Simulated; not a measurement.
# Ge2Zn2Sc4, a composed functional: a self-consistent calculation at fixed positions

Program: an electronic-structure code (development build), plane waves with its own PAW datasets. The cell is a known structure type with other elements put in, then strained and with its atoms displaced. It was generated, and needn't be a real material.

## Input

Lengths are in Å, energies in eV and positions fractional. Keys for the starting density, mixing and convergence are left out.

```yaml
crystal:
  lattice:
    - [4.473639, 3.608663, 0.003454]
    - [4.471507, -3.606022, -0.006155]
    - [0.001616, -0.007123, -5.357172]
  atoms:
    - { symbol: Ge, position: [0.747663, 0.20335, 0.777916] }
    - { symbol: Ge, position: [0.226641, 0.776804, 0.213361] }
    - { symbol: Zn, position: [0.51458, 0.461114, 0.00278] }
    - { symbol: Zn, position: [0.455469, 0.493103, 0.520311] }
    - { symbol: Sc, position: [0.303166, 0.064327, 0.76939] }
    - { symbol: Sc, position: [0.677049, 0.978729, 0.227582] }
    - { symbol: Sc, position: [0.09319, 0.290663, 0.259176] }
    - { symbol: Sc, position: [0.996116, 0.699868, 0.737355] }
kpoints:
  mp_grid: { grid: [3, 3, 4], shift: [0.0, 0.5, 0.0] }
magnetization:
  spin_polarized: false
scf:
  occupations: { method: fermi_dirac }
  lower_state_search: "off"
hamiltonian:
  pseudopotentials: { kind: paw }
  xc: { exchange: { b88: 0.81, rpbe: 0.19 }, correlation: lda }
basis:
  ecutwfc: 420
```

## Result

- Free energy: -24054.4842 eV per cell, -3006.8105 eV per atom (its zero depends on the PAW datasets)
- Energy extrapolated to zero smearing: -24054.3393 eV per cell
- Valence electrons: 96
- k-points at the start of the run: 19
- Spin: not polarised

Electrons near each atom are the smooth valence density's integral over a sphere (radii in Å: Ge 1.40, Zn 1.40, Sc 1.40). The spheres may overlap, only waves up to 11 Å⁻¹ are summed, and the values aren't ionic charges.

| Atom | Electrons |
|---|---|
| Ge 1 | 13.24 |
| Ge 2 | 13.08 |
| Zn 3 | 11.61 |
| Zn 4 | 11.41 |
| Sc 5 | 9.53 |
| Sc 6 | 9.45 |
| Sc 7 | 9.46 |
| Sc 8 | 9.44 |

Long-wave Fourier components of the smooth valence density, as its integral over the cell times exp(-iG·r), in electrons:

| h k l | d, Å | Re | Im |
|---|---|---|---|
| 1 0 0 | 5.617 | -9.66 | -7.20 |
| 0 1 0 | 5.614 | -3.09 | -5.29 |
| 0 0 1 | 5.357 | 6.17 | 1.34 |
| 1 1 0 | 4.473 | 23.1 | 11.1 |
| 0 1 1 | 3.881 | 13.9 | -2.30 |
| 1 0 -1 | 3.880 | 9.89 | 3.87 |
| 1 0 1 | 3.873 | -13.5 | 2.68 |
| 0 1 -1 | 3.871 | -7.00 | -0.96 |
| 1 -1 0 | 3.607 | -4.17 | -1.76 |
| 1 1 1 | 3.434 | -0.14 | 1.64 |
| 1 1 -1 | 3.432 | 7.93 | -3.74 |
| 1 -1 -1 | 2.996 | -22.2 | -4.12 |
| 1 -1 1 | 2.989 | 13.9 | -5.53 |
| 2 0 0 | 2.809 | -3.46 | -6.43 |

This state isn't known to be the ground state.
